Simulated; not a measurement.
# Te2AuAg, PBE with spin-orbit coupling: a self-consistent calculation at fixed positions

Program: an electronic-structure code (development build), plane waves with its own PAW datasets. The cell is a known structure type with other elements put in, then strained and with its atoms displaced. It was generated, and needn't be a real material.

## Input

Lengths are in Å, energies in eV and positions fractional. Keys for the starting density, mixing and convergence are left out.

```yaml
crystal:
  lattice:
    - [3.09031, 0.050893, 0.010604]
    - [0.066063, 4.10169, -0.086496]
    - [0.023366, -0.146829, 7.223042]
  atoms:
    - { symbol: Te, position: [0.496341, 0.506951, 0.775003] }
    - { symbol: Au, position: [0.512594, 0.004894, 0.545943] }
    - { symbol: Ag, position: [0.005457, 0.497378, 0.460605] }
    - { symbol: Te, position: [0.997151, 0.007183, 0.22345] }
kpoints:
  mp_grid: { grid: [6, 5, 3], shift: [0.5, 0.0, 0.0] }
magnetization:
  noncollinear: true
  spin_orbit: true
scf:
  occupations: { method: fermi_dirac, width: 0.0123 }
hamiltonian:
  pseudopotentials: { kind: paw_fr }
  xc: pbe
basis:
  ecutwfc: 420
```

## Result

- Free energy: -34743.5158 eV per cell, -8685.8789 eV per atom (its zero depends on the PAW datasets)
- Energy extrapolated to zero smearing: -34743.5154 eV per cell
- Valence electrons: 70
- k-points at the start of the run: 45
- Spin: spinor wavefunctions, with every site's spin moment under 0.01 μB

Electrons near each atom are the smooth valence density's integral over a sphere (radii in Å: Te 1.40, Au 1.40, Ag 1.40). The spheres may overlap, only waves up to 11 Å⁻¹ are summed, and the values aren't ionic charges.

| Atom | Electrons |
|---|---|
| Te 1 | 14.22 |
| Au 2 | 18.24 |
| Ag 3 | 18.55 |
| Te 4 | 14.18 |

Long-wave Fourier components of the smooth valence density, as its integral over the cell times exp(-iG·r), in electrons:

| h k l | d, Å | Re | Im |
|---|---|---|---|
| 0 0 1 | 7.218 | -28.9 | 0.64 |
| 0 1 0 | 4.097 | -0.59 | -0.70 |
| 0 1 -1 | 3.629 | 1.80 | 14.6 |
| 0 0 2 | 3.609 | 3.22 | -0.84 |
| 0 1 1 | 3.501 | 0.08 | -13.0 |
| 1 0 0 | 3.089 | 0.95 | 0.46 |
| 1 0 1 | 2.848 | -1.01 | -24.2 |
| 1 0 -1 | 2.832 | -1.03 | 23.2 |
| 0 1 -2 | 2.766 | -0.96 | 16.6 |
| 0 1 2 | 2.654 | -1.64 | -16.9 |
| 1 1 0 | 2.506 | -4.77 | 0.88 |
| 1 -1 0 | 2.429 | -4.67 | 1.97 |
| 0 0 3 | 2.406 | -20.7 | -0.08 |
| 1 1 -1 | 2.382 | 21.4 | -1.15 |

This state isn't known to be the ground state.
